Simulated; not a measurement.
# Yb2Ni2, PBE +U with spin-orbit coupling: a self-consistent calculation at fixed positions

Program: an electronic-structure code (development build), plane waves with its own PAW datasets. The cell is a known structure type with other elements put in, at an estimated volume. It was generated, and needn't be a real material.

## Input

Lengths are in Å, energies in eV and positions fractional. Keys for the starting density, mixing and convergence are left out.

```yaml
crystal:
  lattice:
    - [3.506257, 0.0, 0.0]
    - [0.0, 3.506257, 0.0]
    - [0.0, 0.0, 6.164975]
  atoms:
    - { symbol: Yb, position: [0.0, 0.0, 0.25] }
    - { symbol: Yb, position: [0.0, 0.0, 0.75] }
    - { symbol: Ni, position: [0.5, 0.0, 0.0] }
    - { symbol: Ni, position: [0.0, 0.5, 0.5] }
kpoints:
  mp_grid: { grid: [5, 5, 3], shift: [0.0, 0.0, 0.0] }
magnetization:
  noncollinear: true
  spin_orbit: true
scf:
  occupations: { method: fermi_dirac }
hamiltonian:
  pseudopotentials: { kind: paw_fr }
  xc: pbe
  hubbard:
    projectors: all-electron-ortho-atomic
    sites: [{ species: Yb, l: f, u_eff: 5.74 }]
basis:
  ecutwfc: 420
```

## Result

- Free energy: -39295.7352 eV per cell, -9823.9338 eV per atom (its zero depends on the PAW datasets)
- Energy extrapolated to zero smearing: -39295.7056 eV per cell
- Valence electrons: 84
- k-points at the start of the run: 12
- Spin: spinor wavefunctions, with every site's spin moment under 0.01 μB

Electrons near each atom are the smooth valence density's integral over a sphere (radii in Å: Yb 1.40, Ni 1.38). The spheres may overlap, only waves up to 11 Å⁻¹ are summed, and the values aren't ionic charges.

| Atom | Electrons |
|---|---|
| Yb 1 | 22.76 |
| Yb 2 | 22.76 |
| Ni 3 | 18.04 |
| Ni 4 | 18.04 |

Eigenvalues of the Hubbard occupation matrices (spin and orbital together):

- Yb 1 4f: 0.98 0.98 0.98 0.98 0.98 0.98 0.99 0.99 1.00 1.00 1.00 1.00 1.00 1.00
- Yb 2 4f: 0.98 0.98 0.98 0.98 0.98 0.98 0.99 0.99 1.00 1.00 1.00 1.00 1.00 1.00

Long-wave Fourier components of the smooth valence density, as its integral over the cell times exp(-iG·r), in electrons:

| h k l | d, Å | Re | Im |
|---|---|---|---|
| 0 1 0 | 3.506 | 35.9 | 0.00 |
| 1 0 0 | 3.506 | 35.9 | 0.00 |
| 0 0 2 | 3.083 | -5.78 | 0.00 |
| 0 1 1 | 3.048 | 27.5 | 0.00 |
| 0 1 -1 | 3.048 | 27.5 | 0.00 |
| 1 0 1 | 3.048 | -27.5 | 0.00 |
| 1 0 -1 | 3.048 | -27.5 | 0.00 |
| 1 1 0 | 2.479 | 4.59 | 0.00 |
| 1 -1 0 | 2.479 | 4.59 | 0.00 |
| 0 1 2 | 2.315 | -27.4 | 0.00 |
| 0 1 -2 | 2.315 | -27.4 | 0.00 |
| 1 0 2 | 2.315 | -27.4 | 0.00 |
| 1 0 -2 | 2.315 | -27.4 | 0.00 |
| 1 1 2 | 1.932 | -43.4 | 0.00 |

This state isn't known to be the ground state.
